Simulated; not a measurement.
# BInCe3, r2SCAN: a self-consistent calculation at fixed positions

Program: an electronic-structure code (development build), plane waves with its own PAW datasets. The cell is a known structure type with other elements put in, then strained and with its atoms displaced. It was generated, and needn't be a real material.

## Input

Lengths are in Å, energies in eV and positions fractional. Keys for the starting density, mixing and convergence are left out.

```yaml
crystal:
  lattice:
    - [5.01723, -0.140233, 0.018473]
    - [-0.140233, 5.076919, -0.103704]
    - [0.018473, -0.103704, 5.096416]
  atoms:
    - { symbol: B, position: [0.494034, 0.486638, 0.504685] }
    - { symbol: In, position: [0.028556, 0.012324, 0.012062] }
    - { symbol: Ce, position: [0.992748, 0.52154, 0.498926] }
    - { symbol: Ce, position: [0.479359, 0.998175, 0.505554] }
    - { symbol: Ce, position: [0.486586, 0.515928, 0.008985] }
kpoints:
  mp_grid: { grid: [4, 4, 4], shift: [0.5, 0.5, 0.0] }
magnetization:
  spin_polarized: false
scf:
  occupations: { method: fermi_dirac, width: 0.0269 }
  lower_state_search: standard
hamiltonian:
  pseudopotentials: { kind: paw }
  xc: r2scan
basis:
  ecutwfc: 500
```

## Result

- Free energy: -25538.3620 eV per cell, -5107.6724 eV per atom (its zero depends on the PAW datasets)
- Energy extrapolated to zero smearing: -25538.3474 eV per cell
- Valence electrons: 52
- k-points at the start of the run: 32
- Spin: not polarised

Electrons near each atom are the smooth valence density's integral over a sphere (radii in Å: B 1.15, In 1.40, Ce 1.40). The spheres may overlap, only waves up to 11 Å⁻¹ are summed, and the values aren't ionic charges.

| Atom | Electrons |
|---|---|
| B 1 | 2.93 |
| In 2 | 11.50 |
| Ce 3 | 9.41 |
| Ce 4 | 9.40 |
| Ce 5 | 9.38 |

Long-wave Fourier components of the smooth valence density, as its integral over the cell times exp(-iG·r), in electrons:

| h k l | d, Å | Re | Im |
|---|---|---|---|
| 0 0 1 | 5.093 | -0.22 | -0.98 |
| 0 1 0 | 5.068 | -0.08 | 1.02 |
| 1 0 0 | 5.011 | -0.21 | -3.39 |
| 0 1 -1 | 3.667 | 4.82 | -0.67 |
| 1 -1 0 | 3.666 | 4.85 | -1.70 |
| 1 0 1 | 3.582 | 4.56 | -2.10 |
| 1 0 -1 | 3.562 | 4.79 | -0.87 |
| 0 1 1 | 3.522 | 4.77 | -0.93 |
| 1 1 0 | 3.469 | 4.60 | -2.32 |
| 1 -1 1 | 3.024 | 19.6 | 0.59 |
| 1 -1 -1 | 2.929 | 18.7 | 2.28 |
| 1 1 -1 | 2.899 | 18.4 | -1.02 |
| 1 1 1 | 2.836 | 17.5 | -2.67 |
| 0 0 2 | 2.547 | 17.0 | -1.54 |

This state isn't known to be the ground state.
